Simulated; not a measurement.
# F6RhK4AuO, PBE: a self-consistent calculation at fixed positions

Program: an electronic-structure code (development build), plane waves with its own PAW datasets. The cell is a stack of two films. It was generated, and needn't be a real material.

## Input

Lengths are in Å, energies in eV and positions fractional. Keys for the starting density, mixing and convergence are left out.

```yaml
crystal:
  lattice:
    - [5.030407, 0.001365, -0.000103]
    - [-0.319906, 5.035088, 0.000281]
    - [-0.000215, 0.000578, 10.585877]
  atoms:
    - { symbol: F, position: [0.860848, 0.214782, 0.038543] }
    - { symbol: F, position: [0.770729, 0.434343, 0.307881] }
    - { symbol: F, position: [0.525615, 0.55159, 0.043238] }
    - { symbol: F, position: [0.220027, 0.89688, 0.363638] }
    - { symbol: F, position: [0.265158, 0.285176, 0.221692] }
    - { symbol: F, position: [0.596871, 0.931642, 0.229364] }
    - { symbol: Rh, position: [0.48895, 0.171133, 0.336138] }
    - { symbol: K, position: [0.065904, 0.735021, 0.132881] }
    - { symbol: Au, position: [0.788224, 0.462877, 0.819215] }
    - { symbol: O, position: [0.285431, 0.9343, 0.553617] }
    - { symbol: K, position: [0.79014, 0.944492, 0.545301] }
    - { symbol: K, position: [0.289183, 0.45009, 0.546073] }
    - { symbol: K, position: [0.303583, 0.949964, 0.823517] }
kpoints:
  mp_grid: { grid: [4, 4, 2], shift: [0.5, 0.5, 0.0] }
magnetization:
  spin_polarized: false
scf:
  occupations: { method: fermi_dirac, width: 0.051 }
  lower_state_search: "off"
hamiltonian:
  pseudopotentials: { kind: paw }
  xc: pbe
basis:
  ecutwfc: 420
```

## Result

- Free energy: -31115.0660 eV per cell, -2393.4666 eV per atom (its zero depends on the PAW datasets)
- Energy extrapolated to zero smearing: -31114.9969 eV per cell
- Valence electrons: 120
- k-points at the start of the run: 16
- Spin: not polarised

Electrons near each atom are the smooth valence density's integral over a sphere (radii in Å: F 0.96, Rh 1.40, K 1.40, Au 1.40, O 0.95). The spheres may overlap, only waves up to 11 Å⁻¹ are summed, and the values aren't ionic charges.

| Atom | Electrons |
|---|---|
| F 1 | 6.53 |
| F 2 | 6.68 |
| F 3 | 6.54 |
| F 4 | 6.71 |
| F 5 | 6.72 |
| F 6 | 6.73 |
| Rh 7 | 17.28 |
| K 8 | 7.83 |
| Au 9 | 17.61 |
| O 10 | 5.47 |
| K 11 | 7.91 |
| K 12 | 7.92 |
| K 13 | 7.80 |

Long-wave Fourier components of the smooth valence density, as its integral over the cell times exp(-iG·r), in electrons:

| h k l | d, Å | Re | Im |
|---|---|---|---|
| 0 0 1 | 10.586 | -4.27 | -18.2 |
| 0 0 2 | 5.293 | -12.4 | 12.2 |
| 0 1 0 | 5.035 | 1.10 | -10.9 |
| 1 0 0 | 5.020 | -13.3 | 3.00 |
| 0 1 1 | 4.547 | -25.6 | -11.4 |
| 0 1 -1 | 4.547 | -8.65 | 13.8 |
| 1 0 -1 | 4.536 | 17.4 | 1.63 |
| 1 0 1 | 4.536 | -0.10 | 26.8 |
| 1 -1 0 | 3.673 | -14.8 | -26.0 |
| 0 1 2 | 3.648 | 14.5 | 7.34 |
| 0 1 -2 | 3.648 | -10.3 | 8.19 |
| 1 0 -2 | 3.643 | 13.1 | 4.99 |
| 1 0 2 | 3.642 | -1.14 | -14.9 |
| 0 0 3 | 3.529 | -7.81 | 5.90 |

This state isn't known to be the ground state.
